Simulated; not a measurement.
# Fe2Cr2, PBE: a self-consistent calculation at fixed positions

Program: an electronic-structure code (development build), plane waves with its own PAW datasets. The cell is a known structure type with other elements put in, then strained and with its atoms displaced. It was generated, and needn't be a real material.

## Input

Lengths are in Å, energies in eV and positions fractional. Keys for the starting density, mixing and convergence are left out.

```yaml
crystal:
  lattice:
    - [3.587833, 2.0e-06, -1.9e-05]
    - [2.0e-06, 3.587778, -1.4e-05]
    - [-1.9e-05, -1.4e-05, 3.448822]
  atoms:
    - { symbol: Fe, position: [0.980371, 0.483117, 0.447075] }
    - { symbol: Fe, position: [0.443519, 0.011895, 0.478523] }
    - { symbol: Cr, position: [0.953752, 0.968912, 0.985138] }
    - { symbol: Cr, position: [0.503474, 0.514699, 0.967761] }
kpoints:
  mp_grid: { grid: [5, 5, 5], shift: [0.0, 0.0, 0.5] }
magnetization:
  spin_polarized: false
scf:
  occupations: { method: fermi_dirac }
  lower_state_search: "off"
hamiltonian:
  pseudopotentials: { kind: paw }
  xc: pbe
basis:
  ecutwfc: 420
```

## Result

- Free energy: -15715.7180 eV per cell, -3928.9295 eV per atom (its zero depends on the PAW datasets)
- Energy extrapolated to zero smearing: -15715.6126 eV per cell
- Valence electrons: 60
- k-points at the start of the run: 63
- Spin: not polarised

Electrons near each atom are the smooth valence density's integral over a sphere (radii in Å: Fe 1.40, Cr 1.40). The spheres may overlap, only waves up to 11 Å⁻¹ are summed, and the values aren't ionic charges.

| Atom | Electrons |
|---|---|
| Fe 1 | 16.35 |
| Fe 2 | 16.31 |
| Cr 3 | 14.04 |
| Cr 4 | 14.02 |

Long-wave Fourier components of the smooth valence density, as its integral over the cell times exp(-iG·r), in electrons:

| h k l | d, Å | Re | Im |
|---|---|---|---|
| 1 0 0 | 3.588 | 0.25 | 0.42 |
| 0 1 0 | 3.588 | -0.12 | 0.75 |
| 0 0 1 | 3.449 | -3.65 | -2.69 |
| 1 1 0 | 2.537 | -4.36 | -2.27 |
| 1 -1 0 | 2.537 | -3.12 | -3.11 |
| 1 0 -1 | 2.486 | 0.02 | 7.78 |
| 0 1 -1 | 2.486 | 0.28 | 3.05 |
| 1 0 1 | 2.486 | -0.62 | 1.91 |
| 0 1 1 | 2.486 | -1.23 | 5.15 |
| 1 1 -1 | 2.044 | 29.4 | 0.83 |
| 1 -1 -1 | 2.044 | 29.6 | -1.04 |
| 1 -1 1 | 2.044 | 28.2 | 10.5 |
| 1 1 1 | 2.044 | 27.2 | 12.2 |
| 2 0 0 | 1.794 | 23.3 | 9.54 |

This state isn't known to be the ground state.
